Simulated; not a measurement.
# Pd4Al2I4, a composed functional: a self-consistent calculation at fixed positions

Program: an electronic-structure code (development build), plane waves with its own PAW datasets. The cell is a known structure type with other elements put in, then strained and with its atoms displaced. It was generated, and needn't be a real material.

## Input

Lengths are in Å, energies in eV and positions fractional. Keys for the starting density, mixing and convergence are left out.

```yaml
crystal:
  lattice:
    - [-0.093834, 6.598872, 0.03601]
    - [5.59133, -3.38093, -0.132002]
    - [2.032848, -0.074541, -8.388222]
  atoms:
    - { symbol: Pd, position: [0.263395, 0.314297, 0.963912] }
    - { symbol: Pd, position: [0.011247, 0.72408, 0.507796] }
    - { symbol: Pd, position: [0.730759, 0.756386, 0.993055] }
    - { symbol: Pd, position: [0.004457, 0.288243, 0.474343] }
    - { symbol: Al, position: [0.108632, 0.02584, 0.742084] }
    - { symbol: Al, position: [0.887475, 0.016782, 0.23795] }
    - { symbol: I, position: [0.411923, 0.685527, 0.640939] }
    - { symbol: I, position: [0.813305, 0.279976, 0.864299] }
    - { symbol: I, position: [0.440228, 0.252279, 0.353787] }
    - { symbol: I, position: [0.195753, 0.670506, 0.148949] }
kpoints:
  mp_grid: { grid: [3, 4, 2], shift: [0.0, 0.5, 0.5] }
magnetization:
  spin_polarized: false
scf:
  occupations: { method: fermi_dirac }
  lower_state_search: "off"
hamiltonian:
  pseudopotentials: { kind: paw }
  xc: { exchange: { b88: 0.3, pbe: 0.7 }, correlation: lda }
basis:
  ecutwfc: 420
```

## Result

- Free energy: -59543.4797 eV per cell, -5954.3480 eV per atom (its zero depends on the PAW datasets)
- Energy extrapolated to zero smearing: -59543.3393 eV per cell
- Valence electrons: 146
- k-points at the start of the run: 12
- Spin: not polarised

Electrons near each atom are the smooth valence density's integral over a sphere (radii in Å: Pd 1.40, Al 1.40, I 1.40). The spheres may overlap, only waves up to 11 Å⁻¹ are summed, and the values aren't ionic charges.

| Atom | Electrons |
|---|---|
| Pd 1 | 17.02 |
| Pd 2 | 16.98 |
| Pd 3 | 16.99 |
| Pd 4 | 17.01 |
| Al 5 | 1.64 |
| Al 6 | 1.62 |
| I 7 | 15.03 |
| I 8 | 15.03 |
| I 9 | 15.03 |
| I 10 | 15.04 |

Long-wave Fourier components of the smooth valence density, as its integral over the cell times exp(-iG·r), in electrons:

| h k l | d, Å | Re | Im |
|---|---|---|---|
| 0 0 1 | 8.344 | 0.04 | 1.49 |
| 1 -1 0 | 5.683 | 1.35 | 14.2 |
| 1 0 0 | 5.555 | 15.6 | -14.7 |
| 0 1 0 | 5.360 | -23.6 | -1.55 |
| 0 1 1 | 5.146 | -2.57 | -1.76 |
| 1 -1 -1 | 5.048 | 34.3 | 10.0 |
| 1 0 1 | 4.913 | -25.4 | 9.57 |
| 1 -1 1 | 4.411 | -0.34 | 8.77 |
| 1 0 -1 | 4.381 | 1.91 | 10.3 |
| 0 0 2 | 4.172 | 41.1 | 10.6 |
| 0 1 -1 | 4.063 | 0.20 | 1.21 |
| 0 1 2 | 3.795 | 45.8 | 7.22 |
| 1 -1 -2 | 3.621 | 7.82 | -6.82 |
| 1 0 2 | 3.554 | 6.67 | 6.18 |

This state isn't known to be the ground state.
